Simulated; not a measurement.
# Ta4Te4Se4Ga, PBE: a self-consistent calculation at fixed positions

Program: an electronic-structure code (development build), plane waves with its own PAW datasets. The cell matches entry 4000751 of the Crystallography Open Database, at 1.035 times its volume per atom.

## Input

Lengths are in Å, energies in eV and positions fractional. Keys for the starting density, mixing and convergence are left out.

```yaml
crystal:
  lattice:
    - [0.0, 5.483815, 5.483815]
    - [5.483815, 0.0, 5.483815]
    - [5.483815, 5.483815, 0.0]
  atoms:
    - { symbol: Ta, position: [0.5985, 0.5985, 0.5985] }
    - { symbol: Ta, position: [0.2045, 0.5985, 0.5985] }
    - { symbol: Ta, position: [0.5985, 0.5985, 0.2045] }
    - { symbol: Ta, position: [0.5985, 0.2045, 0.5985] }
    - { symbol: Te, position: [0.86367, 0.86367, 0.86367] }
    - { symbol: Te, position: [0.40899, 0.86367, 0.86367] }
    - { symbol: Te, position: [0.86367, 0.86367, 0.40899] }
    - { symbol: Te, position: [0.86367, 0.40899, 0.86367] }
    - { symbol: Se, position: [0.36673, 0.36673, 0.36673] }
    - { symbol: Se, position: [0.89981, 0.36673, 0.36673] }
    - { symbol: Se, position: [0.36673, 0.36673, 0.89981] }
    - { symbol: Se, position: [0.36673, 0.89981, 0.36673] }
    - { symbol: Ga, position: [0.0, 0.0, 0.0] }
kpoints:
  mp_grid: { grid: [3, 3, 3], shift: [0.0, 0.0, 0.0] }
magnetization:
  spin_polarized: false
scf:
  occupations: { method: fermi_dirac }
  lower_state_search: "off"
hamiltonian:
  pseudopotentials: { kind: paw }
  xc: pbe
basis:
  ecutwfc: 420
```

## Result

- Free energy: -93315.8197 eV per cell, -7178.1400 eV per atom (its zero depends on the PAW datasets)
- Energy extrapolated to zero smearing: -93315.7015 eV per cell
- Valence electrons: 193
- k-points at the start of the run: 4
- Spin: not polarised

Electrons near each atom are the smooth valence density's integral over a sphere (radii in Å: Ta 1.40, Te 1.40, Se 1.40, Ga 1.40). The spheres may overlap, only waves up to 11 Å⁻¹ are summed, and the values aren't ionic charges.

| Atom | Electrons |
|---|---|
| Ta 1 | 11.17 |
| Ta 2 | 11.17 |
| Ta 3 | 11.17 |
| Ta 4 | 11.17 |
| Te 5 | 14.23 |
| Te 6 | 14.23 |
| Te 7 | 14.23 |
| Te 8 | 14.23 |
| Se 9 | 15.13 |
| Se 10 | 15.13 |
| Se 11 | 15.13 |
| Se 12 | 15.13 |
| Ga 13 | 12.13 |

Long-wave Fourier components of the smooth valence density, as its integral over the cell times exp(-iG·r), in electrons:

| h k l | d, Å | Re | Im |
|---|---|---|---|
| 0 0 1 | 6.332 | -13.6 | 8.72 |
| 0 1 0 | 6.332 | -13.6 | 8.72 |
| 1 0 0 | 6.332 | -13.6 | 8.72 |
| 1 1 1 | 6.332 | -13.6 | -8.72 |
| 0 1 1 | 5.484 | 11.5 | 0.00 |
| 1 0 1 | 5.484 | 11.5 | 0.00 |
| 1 1 0 | 5.484 | 11.5 | 0.00 |
| 1 2 1 | 3.878 | 15.2 | 0.00 |
| 2 1 1 | 3.878 | 15.2 | 0.00 |
| 0 1 -1 | 3.878 | 15.2 | 0.00 |
| 1 0 -1 | 3.878 | 15.2 | 0.00 |
| 1 1 2 | 3.878 | 15.2 | 0.00 |
| 1 -1 0 | 3.878 | 15.2 | 0.00 |
| 0 1 2 | 3.307 | 16.9 | 6.96 |

This state isn't known to be the ground state.
